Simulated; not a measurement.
# Se4Ca4K4, PBEsol with spin-orbit coupling: a self-consistent calculation at fixed positions

Program: an electronic-structure code (development build), plane waves with its own PAW datasets. The cell is a known structure type with other elements put in, then strained and with its atoms displaced. It was generated, and needn't be a real material.

## Input

Lengths are in Å, energies in eV and positions fractional. Keys for the starting density, mixing and convergence are left out.

```yaml
crystal:
  lattice:
    - [7.879315, -0.060886, -0.0426]
    - [-0.036374, 4.800067, -0.008027]
    - [-0.045707, -0.014416, 8.504501]
  atoms:
    - { symbol: Se, position: [0.223867, 0.25682, 0.390973] }
    - { symbol: Se, position: [0.281234, 0.732294, 0.890658] }
    - { symbol: Se, position: [0.72409, 0.255924, 0.091487] }
    - { symbol: Se, position: [0.776333, 0.742798, 0.592843] }
    - { symbol: Ca, position: [0.355227, 0.266646, 0.073183] }
    - { symbol: Ca, position: [0.145515, 0.765563, 0.573099] }
    - { symbol: Ca, position: [0.847857, 0.230244, 0.421161] }
    - { symbol: Ca, position: [0.649135, 0.749855, 0.924839] }
    - { symbol: K, position: [0.486528, 0.24228, 0.695612] }
    - { symbol: K, position: [0.006634, 0.749525, 0.195658] }
    - { symbol: K, position: [0.984732, 0.260396, 0.812461] }
    - { symbol: K, position: [0.511417, 0.759673, 0.321835] }
kpoints:
  mp_grid: { grid: [3, 4, 2], shift: [0.5, 0.5, 0.5] }
magnetization:
  noncollinear: true
  spin_orbit: true
scf:
  occupations: { method: fermi_dirac }
hamiltonian:
  pseudopotentials: { kind: paw_fr }
  xc: pbesol
total_charge: -2
basis:
  ecutwfc: 420
```

## Result

- Free energy: -34928.3549 eV per cell, -2910.6962 eV per atom (its zero depends on the PAW datasets)
- Energy extrapolated to zero smearing: -34928.1198 eV per cell
- Valence electrons: 142
- k-points at the start of the run: 12
- Spin: spinor wavefunctions, with every site's spin moment under 0.01 μB

Electrons near each atom are the smooth valence density's integral over a sphere (radii in Å: Se 1.40, Ca 1.40, K 1.40). The spheres may overlap, only waves up to 11 Å⁻¹ are summed, and the values aren't ionic charges.

| Atom | Electrons |
|---|---|
| Se 1 | 15.12 |
| Se 2 | 15.14 |
| Se 3 | 15.15 |
| Se 4 | 15.14 |
| Ca 5 | 8.66 |
| Ca 6 | 8.65 |
| Ca 7 | 8.66 |
| Ca 8 | 8.66 |
| K 9 | 7.95 |
| K 10 | 7.95 |
| K 11 | 7.95 |
| K 12 | 7.96 |

Long-wave Fourier components of the smooth valence density, as its integral over the cell times exp(-iG·r), in electrons:

| h k l | d, Å | Re | Im |
|---|---|---|---|
| 0 0 1 | 8.504 | -0.30 | 0.14 |
| 1 0 0 | 7.878 | -0.60 | 0.78 |
| 1 0 -1 | 5.811 | -14.7 | 1.45 |
| 1 0 1 | 5.748 | -14.3 | -0.82 |
| 0 1 0 | 4.800 | -2.08 | 0.00 |
| 0 0 2 | 4.252 | 14.1 | 3.53 |
| 0 1 -1 | 4.186 | 16.7 | -1.91 |
| 0 1 1 | 4.174 | -23.0 | -3.58 |
| 1 -1 0 | 4.127 | 0.66 | 1.64 |
| 1 1 0 | 4.071 | 0.26 | 1.59 |
| 2 0 0 | 3.939 | -31.0 | 1.59 |
| 1 0 -2 | 3.759 | -28.8 | 5.58 |
| 1 0 2 | 3.725 | 27.1 | 3.83 |
| 1 -1 -1 | 3.717 | -20.9 | 3.42 |

A later search on this cell and these settings reached a state 1.7 meV per atom lower, so the state above isn't the ground state.
